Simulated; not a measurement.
# MgCOCl2, r2SCAN: a self-consistent calculation at fixed positions

Program: an electronic-structure code (development build), plane waves with its own PAW datasets. The system is an isolated atom, molecule or cluster in a periodic box.

## Input

Lengths are in Å, energies in eV and positions fractional. Keys for the starting density, mixing and convergence are left out.

```yaml
crystal:
  lattice:
    - [15.381016, 0.0, 0.0]
    - [0.0, 15.381016, 0.0]
    - [0.0, 0.0, 15.381016]
  atoms:
    - { symbol: Mg, position: [0.5, 0.5, 0.5], spin: 0.2 }
    - { symbol: C, position: [0.630029473, 0.5, 0.5], spin: 0.2 }
    - { symbol: O, position: [0.704796964, 0.5, 0.5], spin: 0.2 }
    - { symbol: Cl, position: [0.425848121, 0.628434821, 0.5], spin: 0.2 }
    - { symbol: Cl, position: [0.425848121, 0.371565179, 0.5], spin: 0.2 }
kpoints:
  mp_grid: { grid: [1, 1, 1], shift: [0.0, 0.0, 0.0] }
magnetization:
  spin_polarized: true
scf:
  occupations: { method: fermi_dirac }
hamiltonian:
  pseudopotentials: { kind: paw }
  xc: r2scan
basis:
  ecutwfc: 500
total_charge: 1
```

## Result

- Free energy: -4907.2164 eV per cell, -981.4433 eV per atom (its zero depends on the PAW datasets)
- Energy extrapolated to zero smearing: -4907.1478 eV per cell
- Valence electrons: 33
- k-points at the start of the run: 1
- Spin: collinear
- Total spin moment of the cell: about 1.0 μB

Electrons near each atom are the smooth valence density's integral over a sphere (radii in Å: Mg 1.40, C 1.06, O 0.95, Cl 1.28). The spheres may overlap, only waves up to 11 Å⁻¹ are summed, and the values aren't ionic charges. The spin moments are the program's own, from other spheres that don't overlap.

| Atom | Electrons | Spin moment, μB |
|---|---|---|
| Mg 1 | 9.22 | 0.00 |
| C 2 | 4.72 | 0.00 |
| O 3 | 5.90 | 0.00 |
| Cl 4 | 6.03 | 0.34 |
| Cl 5 | 6.03 | 0.34 |

Long-wave Fourier components of the smooth valence density, as its integral over the cell times exp(-iG·r), in electrons:

| h k l | d, Å | Re | Im |
|---|---|---|---|
| 0 0 1 | 15.381 | -32.3 | 0.00 |
| 0 1 0 | 15.381 | -28.2 | 0.00 |
| 1 0 0 | 15.381 | -25.5 | 2.13 |
| 0 1 1 | 10.876 | 27.6 | 0.00 |
| 0 1 -1 | 10.876 | 27.6 | 0.00 |
| 1 0 1 | 10.876 | 25.0 | -2.18 |
| 1 0 -1 | 10.876 | 25.0 | -2.18 |
| 1 1 0 | 10.876 | 21.4 | -3.99 |
| 1 -1 0 | 10.876 | 21.4 | -3.99 |
| 1 1 1 | 8.880 | -21.0 | 3.98 |
| 1 1 -1 | 8.880 | -21.0 | 3.98 |
| 1 -1 1 | 8.880 | -21.0 | 3.98 |
| 1 -1 -1 | 8.880 | -21.0 | 3.98 |
| 0 0 2 | 7.691 | 30.5 | 0.00 |

This state isn't known to be the ground state.
